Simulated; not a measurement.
# Hg8Cl8, a composed functional: a self-consistent calculation at fixed positions

Program: an electronic-structure code (development build), plane waves with its own PAW datasets. The cell is a known structure type with other elements put in, at an estimated volume, with no exact symmetry. It was generated, and needn't be a real material.

## Input

Lengths are in Å, energies in eV and positions fractional. Keys for the starting density, mixing and convergence are left out.

```yaml
crystal:
  lattice:
    - [0.02865754, 6.20593141, 0.02413131]
    - [6.3153511, -3.07395714, -0.00056937]
    - [2.67679762, -0.02491852, -9.63091738]
  atoms:
    - { symbol: Hg, position: [0.498982, 0.47925, 0.014532] }
    - { symbol: Hg, position: [0.967713, 0.503097, 0.481051] }
    - { symbol: Hg, position: [0.608636, 0.017057, 0.755247] }
    - { symbol: Hg, position: [0.424398, 0.006646, 0.252679] }
    - { symbol: Hg, position: [0.167035, 0.905157, 0.878855] }
    - { symbol: Hg, position: [0.240608, 0.088324, 0.619074] }
    - { symbol: Hg, position: [0.83829, 0.099488, 0.10614] }
    - { symbol: Hg, position: [0.785504, 0.899151, 0.414594] }
    - { symbol: Cl, position: [0.263317, 0.1551, 0.046448] }
    - { symbol: Cl, position: [0.130866, 0.844934, 0.428608] }
    - { symbol: Cl, position: [0.751319, 0.879588, 0.928225] }
    - { symbol: Cl, position: [0.863212, 0.154757, 0.571275] }
    - { symbol: Cl, position: [0.476534, 0.380945, 0.35893] }
    - { symbol: Cl, position: [0.143028, 0.610762, 0.136324] }
    - { symbol: Cl, position: [0.473536, 0.60927, 0.637673] }
    - { symbol: Cl, position: [0.879843, 0.354875, 0.840929] }
kpoints:
  mp_grid: { grid: [3, 3, 2], shift: [0.0, 0.0, 0.5] }
magnetization:
  spin_polarized: false
scf:
  occupations: { method: fermi_dirac }
  lower_state_search: "off"
hamiltonian:
  pseudopotentials: { kind: paw }
  xc: { exchange: pbe, correlation: lda }
basis:
  ecutwfc: 420
```

## Result

- Free energy: -120036.7006 eV per cell, -7502.2938 eV per atom (its zero depends on the PAW datasets)
- Energy extrapolated to zero smearing: -120036.6080 eV per cell
- Valence electrons: 216
- k-points at the start of the run: 9
- Spin: not polarised

Electrons near each atom are the smooth valence density's integral over a sphere (radii in Å: Hg 1.40, Cl 1.28). The spheres may overlap, only waves up to 11 Å⁻¹ are summed, and the values aren't ionic charges.

| Atom | Electrons |
|---|---|
| Hg 1 | 18.84 |
| Hg 2 | 18.93 |
| Hg 3 | 19.09 |
| Hg 4 | 18.77 |
| Hg 5 | 18.72 |
| Hg 6 | 18.71 |
| Hg 7 | 18.64 |
| Hg 8 | 18.75 |
| Cl 9 | 6.71 |
| Cl 10 | 6.81 |
| Cl 11 | 6.59 |
| Cl 12 | 6.71 |
| Cl 13 | 6.19 |
| Cl 14 | 6.20 |
| Cl 15 | 6.21 |
| Cl 16 | 6.26 |

Long-wave Fourier components of the smooth valence density, as the integral over the cell of the density times exp(-iG·r), in electrons:

| h k l | d, Å | Re | Im |
|---|---|---|---|
| 0 0 1 | 9.636 | -1.39 | 1.98 |
| 0 1 0 | 6.101 | 54.7 | -5.77 |
| 0 1 1 | 5.915 | 2.03 | 2.08 |
| 1 0 0 | 5.556 | -3.22 | 3.37 |
| 1 -1 0 | 5.507 | -5.85 | -4.08 |
| 1 0 1 | 5.070 | -12.1 | -2.62 |
| 1 -1 -1 | 5.066 | 4.21 | 4.38 |
| 0 0 2 | 4.818 | 21.9 | 1.71 |
| 0 1 -1 | 4.628 | -0.49 | -14.2 |
| 1 0 -1 | 4.592 | -25.4 | -5.44 |
| 1 -1 1 | 4.540 | 16.0 | 4.17 |
| 0 1 2 | 4.392 | -72.1 | 4.54 |
| 1 -1 -2 | 3.878 | 18.5 | 4.24 |
| 1 0 2 | 3.865 | 20.2 | 14.2 |

This state isn't known to be the ground state.
